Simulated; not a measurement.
# Sr6Cr2N6, a composed functional: a self-consistent calculation at fixed positions

Program: an electronic-structure code (development build), plane waves with its own PAW datasets. The cell is a known structure type with other elements put in, then strained and with its atoms displaced. It was generated, and needn't be a real material.

## Input

Lengths are in Å, energies in eV and positions fractional. Keys for the starting density, mixing and convergence are left out.

```yaml
crystal:
  lattice:
    - [4.515966, 5.304479, -0.05219]
    - [4.463717, -5.261279, 0.122259]
    - [-0.041466, 0.085359, -5.410248]
  atoms:
    - { symbol: Sr, position: [0.111523, 0.898466, 0.744734] }
    - { symbol: Sr, position: [0.894019, 0.106639, 0.248862] }
    - { symbol: Sr, position: [0.176005, 0.408917, 0.755784] }
    - { symbol: Sr, position: [0.833211, 0.605563, 0.255821] }
    - { symbol: Sr, position: [0.400792, 0.177151, 0.247003] }
    - { symbol: Sr, position: [0.594807, 0.833763, 0.75706] }
    - { symbol: Cr, position: [0.688162, 0.298946, 0.757971] }
    - { symbol: Cr, position: [0.312113, 0.702017, 0.265307] }
    - { symbol: "N", position: [0.880923, 0.1299, 0.750954] }
    - { symbol: "N", position: [0.120332, 0.885547, 0.249227] }
    - { symbol: "N", position: [0.822462, 0.562515, 0.74388] }
    - { symbol: "N", position: [0.182976, 0.433562, 0.251401] }
    - { symbol: "N", position: [0.559475, 0.811758, 0.252629] }
    - { symbol: "N", position: [0.432834, 0.181359, 0.753294] }
kpoints:
  mp_grid: { grid: [3, 3, 4], shift: [0.5, 0.5, 0.0] }
magnetization:
  spin_polarized: false
scf:
  occupations: { method: fermi_dirac }
  lower_state_search: "off"
hamiltonian:
  pseudopotentials: { kind: paw }
  xc: { exchange: r2scan, correlation: pbesol }
basis:
  ecutwfc: 500
```

## Result

- Free energy: -30471.3481 eV per cell, -2176.5249 eV per atom (its zero depends on the PAW datasets)
- Energy extrapolated to zero smearing: -30471.2382 eV per cell
- Valence electrons: 118
- k-points at the start of the run: 19
- Spin: not polarised

Electrons near each atom are the smooth valence density's integral over a sphere (radii in Å: Sr 1.40, Cr 1.40, N 1.02). The spheres may overlap, only waves up to 11 Å⁻¹ are summed, and the values aren't ionic charges.

| Atom | Electrons |
|---|---|
| Sr 1 | 8.17 |
| Sr 2 | 8.18 |
| Sr 3 | 8.12 |
| Sr 4 | 8.13 |
| Sr 5 | 8.14 |
| Sr 6 | 8.12 |
| Cr 7 | 14.12 |
| Cr 8 | 14.15 |
| N 9 | 4.85 |
| N 10 | 4.85 |
| N 11 | 4.77 |
| N 12 | 4.79 |
| N 13 | 4.89 |
| N 14 | 4.85 |

Long-wave Fourier components of the smooth valence density, as its integral over the cell times exp(-iG·r), in electrons:

| h k l | d, Å | Re | Im |
|---|---|---|---|
| 1 0 0 | 6.875 | -0.26 | -0.99 |
| 0 1 0 | 6.807 | 1.73 | -0.22 |
| 0 0 1 | 5.408 | -0.45 | 0.00 |
| 1 -1 0 | 5.281 | -11.5 | 0.07 |
| 1 1 0 | 4.489 | 8.06 | -0.13 |
| 0 1 -1 | 4.303 | -19.7 | -2.04 |
| 1 0 1 | 4.269 | -19.4 | 0.88 |
| 1 0 -1 | 4.232 | 18.7 | 1.56 |
| 0 1 1 | 4.168 | 20.4 | -2.15 |
| 1 -1 1 | 3.841 | 10.3 | -1.63 |
| 1 -1 -1 | 3.718 | -9.38 | 1.12 |
| 1 1 -1 | 3.481 | 0.62 | 0.45 |
| 2 0 0 | 3.438 | -13.4 | 0.83 |
| 1 1 1 | 3.428 | -2.08 | 0.42 |

This state isn't known to be the ground state.
